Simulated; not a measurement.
# O8Mg2Li4Si2, revPBE: a self-consistent calculation at fixed positions

Program: an electronic-structure code (development build), plane waves with its own PAW datasets. The cell is a known structure type with other elements put in, then strained and with its atoms displaced. It was generated, and needn't be a real material.

## Input

Lengths are in Å, energies in eV and positions fractional. Keys for the starting density, mixing and convergence are left out.

```yaml
crystal:
  lattice:
    - [6.495269, 0.025138, 0.072611]
    - [0.019652, 5.057327, 0.005083]
    - [0.056992, 0.004885, 4.858783]
  atoms:
    - { symbol: O, position: [0.718531, 0.595862, 0.427308] }
    - { symbol: O, position: [0.217586, 0.401328, 0.926691] }
    - { symbol: O, position: [0.27524, 0.711133, 0.310699] }
    - { symbol: O, position: [0.776919, 0.286458, 0.816155] }
    - { symbol: Mg, position: [0.001644, 0.187217, 0.998041] }
    - { symbol: Mg, position: [0.505376, 0.814242, 0.505247] }
    - { symbol: O, position: [0.940176, 0.211281, 0.360951] }
    - { symbol: O, position: [0.440088, 0.788256, 0.866828] }
    - { symbol: O, position: [0.560131, 0.159242, 0.425823] }
    - { symbol: O, position: [0.05736, 0.842712, 0.937359] }
    - { symbol: Li, position: [0.494991, 0.188614, 0.987451] }
    - { symbol: Li, position: [0.99797, 0.818186, 0.487935] }
    - { symbol: Li, position: [0.747996, 0.667976, 0.985637] }
    - { symbol: Li, position: [0.249335, 0.327033, 0.485028] }
    - { symbol: Si, position: [0.248778, 0.688248, 0.006878] }
    - { symbol: Si, position: [0.751526, 0.312466, 0.494897] }
kpoints:
  mp_grid: { grid: [3, 4, 4], shift: [0.5, 0.5, 0.0] }
magnetization:
  spin_polarized: false
scf:
  occupations: { method: methfessel_paxton, width: 0.0225 }
  lower_state_search: "off"
hamiltonian:
  pseudopotentials: { kind: paw }
  xc: revpbe
basis:
  ecutwfc: 420
```

## Result

- Free energy: -10513.6882 eV per cell, -657.1055 eV per atom (its zero depends on the PAW datasets)
- Energy extrapolated to zero smearing: -10513.6882 eV per cell
- Valence electrons: 88
- k-points at the start of the run: 24
- Spin: not polarised

Electrons near each atom are the smooth valence density's integral over a sphere (radii in Å: O 0.95, Mg 1.40, Li 1.40, Si 1.40). The spheres may overlap, only waves up to 11 Å⁻¹ are summed, and the values aren't ionic charges.

| Atom | Electrons |
|---|---|
| O 1 | 6.05 |
| O 2 | 6.01 |
| O 3 | 6.03 |
| O 4 | 5.98 |
| Mg 5 | 11.26 |
| Mg 6 | 11.02 |
| O 7 | 6.07 |
| O 8 | 6.04 |
| O 9 | 6.01 |
| O 10 | 6.02 |
| Li 11 | 3.01 |
| Li 12 | 2.97 |
| Li 13 | 2.87 |
| Li 14 | 2.84 |
| Si 15 | 9.98 |
| Si 16 | 9.86 |

Long-wave Fourier components of the smooth valence density, as its integral over the cell times exp(-iG·r), in electrons:

| h k l | d, Å | Re | Im |
|---|---|---|---|
| 1 0 0 | 6.494 | 0.17 | 0.26 |
| 0 1 0 | 5.057 | 1.38 | -0.24 |
| 0 0 1 | 4.858 | 0.53 | -0.34 |
| 1 1 0 | 4.005 | 10.4 | -14.9 |
| 1 -1 0 | 3.975 | -10.2 | 14.9 |
| 1 0 1 | 3.933 | 15.7 | -12.2 |
| 1 0 -1 | 3.848 | 17.4 | -9.41 |
| 0 1 1 | 3.507 | 0.57 | -6.48 |
| 0 1 -1 | 3.500 | -0.52 | -6.60 |
| 2 0 0 | 3.247 | 8.60 | -1.09 |
| 1 1 1 | 3.114 | 6.63 | 1.34 |
| 1 -1 1 | 3.095 | 5.10 | 2.14 |
| 1 1 -1 | 3.067 | 5.09 | 3.56 |
| 1 -1 -1 | 3.058 | 5.53 | 3.05 |

This state isn't known to be the ground state.
